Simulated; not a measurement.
# Cu2Ti4S8, r2SCAN: a self-consistent calculation at fixed positions

Program: an electronic-structure code (development build), plane waves with its own PAW datasets. The cell is strained, with displaced atoms. It was generated, and needn't be a real material.

## Input

Lengths are in Å, energies in eV and positions fractional. Keys for the starting density, mixing and convergence are left out.

```yaml
crystal:
  lattice:
    - [0.076927, 5.039622, 5.000866]
    - [5.001527, 0.049794, 5.028]
    - [4.98935, 5.054579, 0.061971]
  atoms:
    - { symbol: Cu, position: [0.104235, 0.182306, 0.129742], spin: 1.0 }
    - { symbol: Cu, position: [0.89342, 0.902753, 0.837837], spin: 1.0 }
    - { symbol: Ti, position: [0.473945, 0.540448, 0.515446], spin: 1.0 }
    - { symbol: Ti, position: [0.982818, 0.522998, 0.484767], spin: 1.0 }
    - { symbol: Ti, position: [0.480993, 0.482636, 0.023921], spin: 1.0 }
    - { symbol: Ti, position: [0.488724, 0.005789, 0.522182], spin: 1.0 }
    - { symbol: S, position: [0.263354, 0.273759, 0.204536] }
    - { symbol: S, position: [0.264381, 0.756162, 0.72582] }
    - { symbol: S, position: [0.277895, 0.26415, 0.690893] }
    - { symbol: S, position: [0.76506, 0.293944, 0.73996] }
    - { symbol: S, position: [0.74044, 0.254972, 0.25965] }
    - { symbol: S, position: [0.784708, 0.718729, 0.74501] }
    - { symbol: S, position: [0.276766, 0.703652, 0.270502] }
    - { symbol: S, position: [0.795095, 0.685086, 0.265373] }
kpoints:
  mp_grid: { grid: [3, 3, 3], shift: [0.0, 0.0, 0.0] }
magnetization:
  spin_polarized: true
scf:
  occupations: { method: tetrahedron }
hamiltonian:
  pseudopotentials: { kind: paw }
  xc: r2scan
basis:
  ecutwfc: 500
```

## Result

- Free energy: -30541.3615 eV per cell, -2181.5258 eV per atom (its zero depends on the PAW datasets)
- Valence electrons: 134
- k-points at the start of the run: 14
- Spin: collinear
- Total spin moment of the cell: about 2.0 μB

Electrons near each atom are the smooth valence density's integral over a sphere (radii in Å: Cu 1.40, Ti 1.40, S 1.32). The spheres may overlap, only waves up to 11 Å⁻¹ are summed, and the values aren't ionic charges. The spin moments are the program's own, from other spheres that don't overlap.

| Atom | Electrons | Spin moment, μB |
|---|---|---|
| Cu 1 | 19.09 | -0.03 |
| Cu 2 | 18.81 | -0.01 |
| Ti 3 | 11.34 | 0.35 |
| Ti 4 | 11.56 | 0.16 |
| Ti 5 | 11.21 | 0.35 |
| Ti 6 | 11.03 | 0.53 |
| S 7 | 5.91 | -0.01 |
| S 8 | 5.78 | -0.01 |
| S 9 | 5.62 | -0.02 |
| S 10 | 5.61 | -0.01 |
| S 11 | 5.55 | -0.02 |
| S 12 | 5.49 | -0.01 |
| S 13 | 5.57 | -0.02 |
| S 14 | 5.62 | -0.01 |

Long-wave Fourier components of the smooth valence density, as the integral over the cell of the density times exp(-iG·r), in electrons:

| h k l | d, Å | Re | Im |
|---|---|---|---|
| 1 1 1 | 5.832 | -5.02 | 6.20 |
| 0 1 0 | 5.755 | -4.94 | -3.84 |
| 0 0 1 | 5.736 | -2.01 | 1.91 |
| 1 0 0 | 5.712 | 7.56 | -2.34 |
| 1 0 1 | 5.022 | -0.22 | -0.84 |
| 1 1 0 | 4.983 | 0.70 | 1.32 |
| 0 1 1 | 4.956 | -8.27 | 0.21 |
| 1 1 2 | 3.550 | -30.6 | 3.12 |
| 2 1 1 | 3.549 | -30.2 | 6.62 |
| 1 2 1 | 3.546 | -28.9 | 5.27 |
| 0 1 -1 | 3.525 | 29.7 | -19.2 |
| 1 -1 0 | 3.505 | 28.0 | 5.84 |
| 1 0 -1 | 3.483 | 29.8 | -1.27 |
| 2 1 2 | 3.044 | -30.1 | -1.74 |

This state isn't known to be the ground state.
